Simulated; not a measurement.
# VCl2, PBE: a self-consistent calculation at fixed positions

Program: an electronic-structure code (development build), plane waves with its own PAW datasets. The cell is strained, with displaced atoms. It was generated, and needn't be a real material.

## Input

Lengths are in Å, energies in eV and positions fractional. Keys for the starting density, mixing and convergence are left out.

```yaml
crystal:
  lattice:
    - [1.807057, 3.130074, 0.012687]
    - [-1.802377, 3.127372, 0.014451]
    - [-0.002857, 0.025374, 5.855531]
  atoms:
    - { symbol: V, position: [0.077555, 0.995137, 0.988647] }
    - { symbol: Cl, position: [0.308847, 0.365266, 0.260784] }
    - { symbol: Cl, position: [0.70042, 0.605309, 0.758987] }
kpoints:
  mp_grid: { grid: [6, 6, 3], shift: [0.5, 0.0, 0.0] }
magnetization:
  spin_polarized: false
scf:
  occupations: { method: fermi_dirac }
  lower_state_search: "off"
hamiltonian:
  pseudopotentials: { kind: paw }
  xc: pbe
basis:
  ecutwfc: 420
```

## Result

- Free energy: -5073.4379 eV per cell, -1691.1460 eV per atom (its zero depends on the PAW datasets)
- Energy extrapolated to zero smearing: -5073.3461 eV per cell
- Valence electrons: 27
- k-points at the start of the run: 54
- Spin: not polarised

Electrons near each atom are the smooth valence density's integral over a sphere (radii in Å: V 1.40, Cl 1.28). The spheres may overlap, only waves up to 11 Å⁻¹ are summed, and the values aren't ionic charges.

| Atom | Electrons |
|---|---|
| V 1 | 11.94 |
| Cl 2 | 6.21 |
| Cl 3 | 6.28 |

Long-wave Fourier components of the smooth valence density, as the integral over the cell of the density times exp(-iG·r), in electrons:

| h k l | d, Å | Re | Im |
|---|---|---|---|
| 0 0 1 | 5.855 | 11.1 | 0.78 |
| 1 1 0 | 3.129 | 4.70 | -3.99 |
| 1 0 0 | 3.129 | 5.08 | -3.96 |
| 0 1 0 | 3.124 | 3.19 | -0.25 |
| 0 0 2 | 2.928 | 1.40 | 2.04 |
| 1 1 1 | 2.769 | 12.9 | -2.96 |
| 1 0 1 | 2.763 | 1.38 | -2.69 |
| 0 1 1 | 2.763 | 3.60 | 0.67 |
| 1 0 -1 | 2.755 | 12.3 | -3.99 |
| 0 1 -1 | 2.751 | 11.9 | 0.29 |
| 1 1 -1 | 2.749 | 1.16 | -4.71 |
| 1 1 2 | 2.147 | 7.39 | -2.00 |
| 0 1 2 | 2.142 | 8.69 | 1.00 |
| 1 0 2 | 2.141 | 6.95 | -2.29 |

This state isn't known to be the ground state.
